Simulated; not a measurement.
# Rb2VF6, a composed functional: a self-consistent calculation at fixed positions

Program: an electronic-structure code (development build), plane waves with its own PAW datasets. The cell is a known structure type with other elements put in, then strained and with its atoms displaced. It was generated, and needn't be a real material.

## Input

Lengths are in Å, energies in eV and positions fractional. Keys for the starting density, mixing and convergence are left out.

```yaml
crystal:
  lattice:
    - [-0.024085, 4.238652, 4.221192]
    - [4.219524, -0.018292, 4.215399]
    - [4.21923, 4.232566, -0.017999]
  atoms:
    - { symbol: Rb, position: [0.256714, 0.257635, 0.242064] }
    - { symbol: Rb, position: [0.745098, 0.750464, 0.750081] }
    - { symbol: V, position: [0.005, 0.998188, 0.009864] }
    - { symbol: F, position: [0.795687, 0.207566, 0.200434] }
    - { symbol: F, position: [0.205371, 0.790895, 0.203684] }
    - { symbol: F, position: [0.203301, 0.796401, 0.799849] }
    - { symbol: F, position: [0.797631, 0.198108, 0.795406] }
    - { symbol: F, position: [0.213818, 0.201115, 0.791993] }
    - { symbol: F, position: [0.796082, 0.792329, 0.197972] }
kpoints:
  mp_grid: { grid: [4, 4, 4], shift: [0.5, 0.5, 0.0] }
magnetization:
  spin_polarized: false
scf:
  occupations: { method: gaussian, width: 0.0612 }
  lower_state_search: "off"
hamiltonian:
  pseudopotentials: { kind: paw }
  xc: { exchange: pbe, correlation: vwn5 }
basis:
  ecutwfc: 420
```

## Result

- Free energy: -14471.5187 eV per cell, -1607.9465 eV per atom (its zero depends on the PAW datasets)
- Energy extrapolated to zero smearing: -14471.4945 eV per cell
- Valence electrons: 73
- k-points at the start of the run: 32
- Spin: not polarised

Electrons near each atom are the smooth valence density's integral over a sphere (radii in Å: Rb 1.40, V 1.40, F 0.96). The spheres may overlap, only waves up to 11 Å⁻¹ are summed, and the values aren't ionic charges.

| Atom | Electrons |
|---|---|
| Rb 1 | 7.46 |
| Rb 2 | 7.46 |
| V 3 | 16.03 |
| F 4 | 6.82 |
| F 5 | 6.84 |
| F 6 | 6.81 |
| F 7 | 6.78 |
| F 8 | 6.80 |
| F 9 | 6.80 |

Long-wave Fourier components of the smooth valence density, as its integral over the cell times exp(-iG·r), in electrons:

| h k l | d, Å | Re | Im |
|---|---|---|---|
| 1 0 0 | 4.903 | 20.6 | -0.41 |
| 0 1 0 | 4.894 | 21.0 | 0.27 |
| 0 0 1 | 4.894 | 22.1 | -0.43 |
| 1 1 1 | 4.866 | 21.4 | -0.62 |
| 1 0 1 | 4.245 | 12.8 | -1.02 |
| 0 1 1 | 4.231 | 12.9 | 0.79 |
| 1 1 0 | 4.227 | 12.6 | 0.48 |
| 1 -1 0 | 3.005 | 9.09 | -0.49 |
| 0 1 -1 | 3.000 | 9.08 | -0.15 |
| 1 0 -1 | 2.999 | 9.10 | 0.41 |
| 2 1 1 | 2.991 | 8.58 | -1.17 |
| 1 1 2 | 2.988 | 9.16 | -0.61 |
| 1 2 1 | 2.982 | 8.76 | -0.33 |
| 1 -1 1 | 2.563 | 5.38 | -0.50 |

This state isn't known to be the ground state.
